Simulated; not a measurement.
# CoGa2, r2SCAN: a self-consistent calculation at fixed positions

Program: an electronic-structure code (development build), plane waves with its own PAW datasets. The cell is a known structure type with other elements put in, then strained and with its atoms displaced. It was generated, and needn't be a real material.

## Input

Lengths are in Å, energies in eV and positions fractional. Keys for the starting density, mixing and convergence are left out.

```yaml
crystal:
  lattice:
    - [3.87681, -0.010369, 0.00364]
    - [-1.947385, 3.312185, 0.011299]
    - [0.00364, 0.015148, 3.819006]
  atoms:
    - { symbol: Co, position: [0.992971, 0.001548, 0.008191] }
    - { symbol: Ga, position: [0.341851, 0.669317, 0.529765] }
    - { symbol: Ga, position: [0.638432, 0.260892, 0.486305] }
kpoints:
  mp_grid: { grid: [5, 5, 5], shift: [0.5, 0.5, 0.5] }
magnetization:
  spin_polarized: false
scf:
  occupations: { method: fermi_dirac, width: 0.083 }
  lower_state_search: "off"
hamiltonian:
  pseudopotentials: { kind: paw }
  xc: r2scan
basis:
  ecutwfc: 500
```

## Result

- Free energy: -12708.4976 eV per cell, -4236.1659 eV per atom (its zero depends on the PAW datasets)
- Energy extrapolated to zero smearing: -12708.4589 eV per cell
- Valence electrons: 43
- k-points at the start of the run: 63
- Spin: not polarised

Electrons near each atom are the smooth valence density's integral over a sphere (radii in Å: Co 1.39, Ga 1.40). The spheres may overlap, only waves up to 11 Å⁻¹ are summed, and the values aren't ionic charges.

| Atom | Electrons |
|---|---|
| Co 1 | 16.12 |
| Ga 2 | 12.65 |
| Ga 3 | 12.65 |

Long-wave Fourier components of the smooth valence density, as its integral over the cell times exp(-iG·r), in electrons:

| h k l | d, Å | Re | Im |
|---|---|---|---|
| 0 0 1 | 3.819 | -6.22 | 0.30 |
| 1 -1 0 | 3.352 | 1.81 | 2.56 |
| 1 0 0 | 3.337 | 1.77 | -0.12 |
| 0 1 0 | 3.307 | 7.93 | -1.33 |
| 1 -1 -1 | 2.522 | 22.8 | -0.01 |
| 1 0 1 | 2.520 | 22.9 | 0.05 |
| 1 -1 1 | 2.517 | 19.2 | -1.60 |
| 0 1 1 | 2.510 | 13.7 | -0.31 |
| 1 0 -1 | 2.506 | 19.1 | 1.97 |
| 0 1 -1 | 2.490 | 17.7 | 2.22 |
| 2 -1 0 | 1.938 | 22.7 | -0.35 |
| 1 -2 0 | 1.921 | 20.8 | -3.96 |
| 1 1 0 | 1.912 | 21.2 | 3.75 |
| 0 0 2 | 1.909 | 22.1 | -2.26 |

This state isn't known to be the ground state.
